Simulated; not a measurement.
# Ru2LiO6Ag3, PBE: a self-consistent calculation at fixed positions

Program: an electronic-structure code (development build), plane waves with its own PAW datasets. The cell matches entry 7700109 of the Crystallography Open Database, at 0.996 times its volume per atom.

## Input

Lengths are in Å, energies in eV and positions fractional. Keys for the starting density, mixing and convergence are left out.

```yaml
crystal:
  lattice:
    - [2.609324, 4.51153, 0.0]
    - [2.609324, -4.51153, 0.0]
    - [1.765427, 0.0, -6.273991]
  atoms:
    - { symbol: Ru, position: [0.3337, 0.6663, 0.0] }
    - { symbol: Ru, position: [0.6663, 0.3337, 0.0] }
    - { symbol: Li, position: [0.0, 0.0, 0.0] }
    - { symbol: O, position: [0.39, 0.39, 0.848] }
    - { symbol: O, position: [0.61, 0.61, 0.152] }
    - { symbol: O, position: [0.7214, 0.0746, 0.836] }
    - { symbol: O, position: [0.9254, 0.2786, 0.164] }
    - { symbol: O, position: [0.2786, 0.9254, 0.164] }
    - { symbol: O, position: [0.0746, 0.7214, 0.836] }
    - { symbol: Ag, position: [0.8234, 0.1766, 0.5] }
    - { symbol: Ag, position: [0.1766, 0.8234, 0.5] }
    - { symbol: Ag, position: [0.5, 0.5, 0.5] }
kpoints:
  mp_grid: { grid: [4, 4, 3], shift: [0.0, 0.0, 0.5] }
magnetization:
  spin_polarized: false
scf:
  occupations: { method: fermi_dirac }
  lower_state_search: "off"
hamiltonian:
  pseudopotentials: { kind: paw }
  xc: pbe
basis:
  ecutwfc: 420
```

## Result

- Free energy: -38132.4427 eV per cell, -3177.7036 eV per atom (its zero depends on the PAW datasets)
- Energy extrapolated to zero smearing: -38132.2665 eV per cell
- Valence electrons: 128
- k-points at the start of the run: 17
- Spin: not polarised

Electrons near each atom are the smooth valence density's integral over a sphere (radii in Å: Ru 1.40, Li 1.40, O 0.95, Ag 1.40). The spheres may overlap, only waves up to 11 Å⁻¹ are summed, and the values aren't ionic charges.

| Atom | Electrons |
|---|---|
| Ru 1 | 15.82 |
| Ru 2 | 15.82 |
| Li 3 | 3.65 |
| O 4 | 5.70 |
| O 5 | 5.70 |
| O 6 | 5.69 |
| O 7 | 5.69 |
| O 8 | 5.69 |
| O 9 | 5.69 |
| Ag 10 | 18.09 |
| Ag 11 | 18.09 |
| Ag 12 | 18.01 |

Long-wave Fourier components of the smooth valence density, as the integral over the cell of the density times exp(-iG·r), in electrons:

| h k l | d, Å | Re | Im |
|---|---|---|---|
| 0 0 1 | 6.274 | -2.74 | 0.00 |
| 1 -1 0 | 4.511 | -15.4 | 0.00 |
| 1 0 0 | 4.389 | -12.3 | 0.00 |
| 0 1 0 | 4.389 | -12.3 | 0.00 |
| 1 0 1 | 4.078 | -8.05 | 0.00 |
| 0 1 1 | 4.078 | -8.05 | 0.00 |
| 1 -1 1 | 3.663 | -6.30 | 0.00 |
| 1 -1 -1 | 3.663 | -6.30 | 0.00 |
| 1 0 -1 | 3.253 | -8.04 | 0.00 |
| 0 1 -1 | 3.253 | -8.04 | 0.00 |
| 0 0 2 | 3.137 | 49.1 | 0.00 |
| 0 1 2 | 2.897 | -8.30 | 0.00 |
| 1 0 2 | 2.897 | -8.30 | 0.00 |
| 1 1 1 | 2.586 | -31.5 | 0.00 |

This state isn't known to be the ground state.
